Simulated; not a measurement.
# KScSe2, r2SCAN: a self-consistent calculation at fixed positions

Program: an electronic-structure code (development build), plane waves with its own PAW datasets. The cell is a known structure type with other elements put in, then strained and with its atoms displaced. It was generated, and needn't be a real material.

## Input

Lengths are in Å, energies in eV and positions fractional. Keys for the starting density, mixing and convergence are left out.

```yaml
crystal:
  lattice:
    - [2.03699, 3.621854, -0.114538]
    - [-2.054104, 3.631735, -0.06271]
    - [-0.08558, -2.5981, 7.671968]
  atoms:
    - { symbol: K, position: [0.070735, 0.96673, 0.00581] }
    - { symbol: Sc, position: [0.37034, 0.616608, 0.488439] }
    - { symbol: Se, position: [0.180819, 0.310247, 0.69651] }
    - { symbol: Se, position: [0.729726, 0.811257, 0.280622] }
kpoints:
  mp_grid: { grid: [5, 5, 3], shift: [0.5, 0.0, 0.0] }
magnetization:
  spin_polarized: false
scf:
  occupations: { method: fermi_dirac }
  lower_state_search: "off"
hamiltonian:
  pseudopotentials: { kind: paw }
  xc: r2scan
basis:
  ecutwfc: 500
```

## Result

- Free energy: -14646.2546 eV per cell, -3661.5637 eV per atom (its zero depends on the PAW datasets)
- Energy extrapolated to zero smearing: -14646.2546 eV per cell
- Valence electrons: 52
- k-points at the start of the run: 38
- Spin: not polarised

Electrons near each atom are the smooth valence density's integral over a sphere (radii in Å: K 1.40, Sc 1.40, Se 1.40). The spheres may overlap, only waves up to 11 Å⁻¹ are summed, and the values aren't ionic charges.

| Atom | Electrons |
|---|---|
| K 1 | 7.86 |
| Sc 2 | 9.30 |
| Se 3 | 15.06 |
| Se 4 | 15.14 |

Long-wave Fourier components of the smooth valence density, as its integral over the cell times exp(-iG·r), in electrons:

| h k l | d, Å | Re | Im |
|---|---|---|---|
| 0 0 1 | 7.604 | -9.62 | -1.55 |
| 0 0 2 | 3.802 | -8.17 | -2.48 |
| 1 1 -1 | 3.606 | 1.21 | -1.69 |
| 0 1 0 | 3.527 | 0.53 | 5.87 |
| 1 0 0 | 3.487 | 3.97 | -6.47 |
| 1 0 -1 | 3.437 | -12.9 | -2.44 |
| 0 1 -1 | 3.410 | -10.4 | 6.43 |
| 1 1 0 | 3.406 | -11.0 | 1.62 |
| 1 1 -2 | 3.127 | 32.0 | -6.33 |
| 0 1 1 | 3.024 | 30.2 | -9.44 |
| 1 0 1 | 2.957 | 26.8 | 9.26 |
| 1 0 -2 | 2.867 | 7.53 | -4.51 |
| 0 1 -2 | 2.815 | 9.92 | 0.61 |
| 1 1 1 | 2.773 | 7.26 | -2.40 |

This state isn't known to be the ground state.
